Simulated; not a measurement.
# CaH2, a composed functional: a self-consistent calculation at fixed positions

Program: an electronic-structure code (development build), plane waves with its own PAW datasets. The cell is a known structure type with other elements put in, at an estimated volume, with no exact symmetry. It was generated, and needn't be a real material.

## Input

Lengths are in Å, energies in eV and positions fractional. Keys for the starting density, mixing and convergence are left out.

```yaml
crystal:
  lattice:
    - [0.00028157, 2.49686372, 2.49933739]
    - [2.49890908, -0.00123733, 2.50085729]
    - [2.49750519, 2.49697972, 0.00016557]
  atoms:
    - { symbol: Ca, position: [0.982435, 0.012424, 0.985016] }
    - { symbol: H, position: [0.261563, 0.2168, 0.303428] }
    - { symbol: H, position: [0.739483, 0.720817, 0.792867] }
kpoints:
  mp_grid: { grid: [4, 4, 4], shift: [0, 0, 0] }
magnetization:
  spin_polarized: false
scf:
  occupations: { method: gaussian, width: 0.0403 }
hamiltonian:
  pseudopotentials: { kind: paw }
  xc:
    exchange: hjs_pbesol
    correlation: pbesol
    exx: { coeff: 0.208, omega: 0.209 }
basis:
  ecutwfc: 420
```

## Result

The hybrid ran on the mesh above. Its free energy and density were then corrected to a 6×6×6 mesh, by adding the change that a PBEsol run showed between the two meshes.

- Free energy: -1832.8185 eV per cell, -610.9395 eV per atom (its zero depends on the PAW datasets)
- Valence electrons: 12
- k-points at the start of the run: 36
- Spin: not polarised

Electrons near each atom are the smooth valence density's integral over a sphere (radii in Å: Ca 1.40, H 0.66). The spheres may overlap, only waves up to 11 Å⁻¹ are summed, and the values aren't ionic charges.

| Atom | Electrons |
|---|---|
| Ca 1 | 8.70 |
| H 2 | 0.72 |
| H 3 | 0.72 |

Long-wave Fourier components of the smooth valence density, as the integral over the cell of the density times exp(-iG·r), in electrons:

| h k l | d, Å | Re | Im |
|---|---|---|---|
| 0 1 0 | 2.887 | 5.53 | -0.40 |
| 1 1 1 | 2.885 | 5.62 | 0.66 |
| 0 0 1 | 2.885 | 5.44 | 0.50 |
| 1 0 0 | 2.884 | 5.37 | 0.60 |
| 1 1 0 | 2.500 | 3.32 | -0.12 |
| 0 1 1 | 2.498 | 3.30 | 0.23 |
| 1 0 1 | 2.498 | 3.28 | 1.40 |
| 1 2 1 | 1.768 | 3.75 | 0.21 |
| 0 1 -1 | 1.767 | 3.60 | -0.10 |
| 1 -1 0 | 1.767 | 3.68 | 0.38 |
| 1 0 -1 | 1.766 | 3.71 | 0.29 |
| 2 1 1 | 1.766 | 3.65 | 0.59 |
| 1 1 2 | 1.766 | 3.60 | 0.31 |
| 1 2 0 | 1.508 | 2.03 | -0.08 |

This state isn't known to be the ground state.
